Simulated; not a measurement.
# C3O2H6, BLYP: a self-consistent calculation at fixed positions

Program: an electronic-structure code (development build), plane waves with its own PAW datasets. The system is an isolated atom, molecule or cluster in a periodic box.

## Input

Lengths are in Å, energies in eV and positions fractional. Keys for the starting density, mixing and convergence are left out.

```yaml
crystal:
  lattice:
    - [15.166592, 0.0, 0.0]
    - [0.0, 14.07114, 0.0]
    - [0.0, 0.0, 15.598572]
  atoms:
    - { symbol: C, position: [0.442375621, 0.494990982, 0.389901284] }
    - { symbol: O, position: [0.381882654, 0.438064766, 0.371306964] }
    - { symbol: O, position: [0.524905397, 0.458829298, 0.421284848] }
    - { symbol: C, position: [0.548626436, 0.515160259, 0.492499281] }
    - { symbol: C, position: [0.49457886, 0.487686912, 0.572525067] }
    - { symbol: H, position: [0.432704566, 0.569771022, 0.384466101] }
    - { symbol: H, position: [0.537876394, 0.588387412, 0.480697167] }
    - { symbol: H, position: [0.618117346, 0.503874606, 0.508197075] }
    - { symbol: H, position: [0.490356932, 0.411612588, 0.57650183] }
    - { symbol: H, position: [0.525196705, 0.514511694, 0.628693036] }
    - { symbol: H, position: [0.428138994, 0.516420035, 0.567475206] }
kpoints:
  mp_grid: { grid: [1, 1, 1], shift: [0.0, 0.0, 0.0] }
magnetization:
  spin_polarized: false
scf:
  occupations: { method: fermi_dirac, width: 0.0686 }
  lower_state_search: "off"
hamiltonian:
  pseudopotentials: { kind: paw }
  xc: blyp
basis:
  ecutwfc: 420
```

## Result

- Free energy: -1988.5919 eV per cell, -180.7811 eV per atom (its zero depends on the PAW datasets)
- Energy extrapolated to zero smearing: -1988.5919 eV per cell
- Valence electrons: 30
- k-points at the start of the run: 1
- Spin: not polarised

Electrons near each atom are the smooth valence density's integral over a sphere (radii in Å: C 1.06, O 0.95, H 0.66). The spheres may overlap, only waves up to 11 Å⁻¹ are summed, and the values aren't ionic charges.

| Atom | Electrons |
|---|---|
| C 1 | 5.04 |
| O 2 | 5.84 |
| O 3 | 5.92 |
| C 4 | 4.82 |
| C 5 | 4.67 |
| H 6 | 0.90 |
| H 7 | 0.94 |
| H 8 | 0.89 |
| H 9 | 0.90 |
| H 10 | 0.92 |
| H 11 | 0.89 |

Long-wave Fourier components of the smooth valence density, as its integral over the cell times exp(-iG·r), in electrons:

| h k l | d, Å | Re | Im |
|---|---|---|---|
| 0 0 1 | 15.599 | -24.8 | -7.33 |
| 1 0 0 | 15.167 | -26.9 | -3.36 |
| 0 1 0 | 14.071 | -28.3 | -3.41 |
| 1 0 1 | 10.874 | 19.0 | 7.59 |
| 1 0 -1 | 10.874 | 25.8 | -4.10 |
| 0 1 1 | 10.448 | 21.5 | 9.22 |
| 0 1 -1 | 10.448 | 25.4 | -4.30 |
| 1 1 0 | 10.315 | 23.9 | 5.81 |
| 1 -1 0 | 10.315 | 26.8 | 0.23 |
| 1 1 1 | 8.604 | -15.6 | -8.04 |
| 1 1 -1 | 8.604 | -24.8 | 0.86 |
| 1 -1 1 | 8.604 | -20.6 | -5.82 |
| 1 -1 -1 | 8.604 | -23.9 | 6.86 |
| 0 0 2 | 7.799 | 12.4 | 10.3 |

This state isn't known to be the ground state.
